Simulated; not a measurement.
# Zn2Al4O8, a composed functional: a self-consistent calculation at fixed positions

Program: an electronic-structure code (development build), plane waves with its own PAW datasets. The cell matches entry 9006222 of the Crystallography Open Database, at 0.976 times its volume per atom.

## Input

Lengths are in Å, energies in eV and positions fractional. Keys for the starting density, mixing and convergence are left out.

```yaml
crystal:
  lattice:
    - [0.0, 4.010253, 4.010253]
    - [4.010253, 0.0, 4.010253]
    - [4.010253, 4.010253, 0.0]
  atoms:
    - { symbol: Zn, position: [0.125, 0.125, 0.125] }
    - { symbol: Zn, position: [0.875, 0.875, 0.875] }
    - { symbol: Al, position: [0.5, 0.5, 0.5] }
    - { symbol: Al, position: [0.0, 0.5, 0.5] }
    - { symbol: Al, position: [0.5, 0.5, 0.0] }
    - { symbol: Al, position: [0.5, 0.0, 0.5] }
    - { symbol: O, position: [0.2643, 0.2643, 0.2643] }
    - { symbol: O, position: [0.2929, 0.7357, 0.7357] }
    - { symbol: O, position: [0.2643, 0.2643, 0.7071] }
    - { symbol: O, position: [0.7357, 0.2929, 0.7357] }
    - { symbol: O, position: [0.7071, 0.2643, 0.2643] }
    - { symbol: O, position: [0.7357, 0.7357, 0.7357] }
    - { symbol: O, position: [0.2643, 0.7071, 0.2643] }
    - { symbol: O, position: [0.7357, 0.7357, 0.2929] }
kpoints:
  mp_grid: { grid: [4, 4, 4], shift: [0.0, 0.0, 0.0] }
magnetization:
  spin_polarized: false
scf:
  occupations: { method: fermi_dirac }
  lower_state_search: "off"
hamiltonian:
  pseudopotentials: { kind: paw }
  xc: { exchange: r2scan, correlation: pbesol }
basis:
  ecutwfc: 500
```

## Result

- Free energy: -13411.4911 eV per cell, -957.9636 eV per atom (its zero depends on the PAW datasets)
- Energy extrapolated to zero smearing: -13411.4911 eV per cell
- Valence electrons: 84
- k-points at the start of the run: 8
- Spin: not polarised

Electrons near each atom are the smooth valence density's integral over a sphere (radii in Å: Zn 1.40, Al 1.40, O 0.95). The spheres may overlap, only waves up to 11 Å⁻¹ are summed, and the values aren't ionic charges.

| Atom | Electrons |
|---|---|
| Zn 1 | 11.98 |
| Zn 2 | 11.98 |
| Al 3 | 4.00 |
| Al 4 | 4.00 |
| Al 5 | 4.00 |
| Al 6 | 4.00 |
| O 7 | 5.95 |
| O 8 | 5.95 |
| O 9 | 5.95 |
| O 10 | 5.95 |
| O 11 | 5.95 |
| O 12 | 5.95 |
| O 13 | 5.95 |
| O 14 | 5.95 |

Long-wave Fourier components of the smooth valence density, as its integral over the cell times exp(-iG·r), in electrons:

| h k l | d, Å | Re | Im |
|---|---|---|---|
| 0 0 1 | 4.631 | 5.58 | 0.00 |
| 0 1 0 | 4.631 | 5.58 | 0.00 |
| 1 0 0 | 4.631 | 5.58 | 0.00 |
| 1 1 1 | 4.631 | -5.58 | 0.00 |
| 0 1 -1 | 2.836 | 17.5 | 0.00 |
| 1 0 -1 | 2.836 | 17.5 | 0.00 |
| 1 1 2 | 2.836 | -17.5 | 0.00 |
| 1 2 1 | 2.836 | -17.5 | 0.00 |
| 1 -1 0 | 2.836 | 17.5 | 0.00 |
| 2 1 1 | 2.836 | -17.5 | 0.00 |
| 0 1 2 | 2.418 | -9.28 | 0.00 |
| 0 2 1 | 2.418 | -9.28 | 0.00 |
| 1 0 2 | 2.418 | -9.28 | 0.00 |
| 1 1 -1 | 2.418 | 9.28 | 0.00 |

This state isn't known to be the ground state.
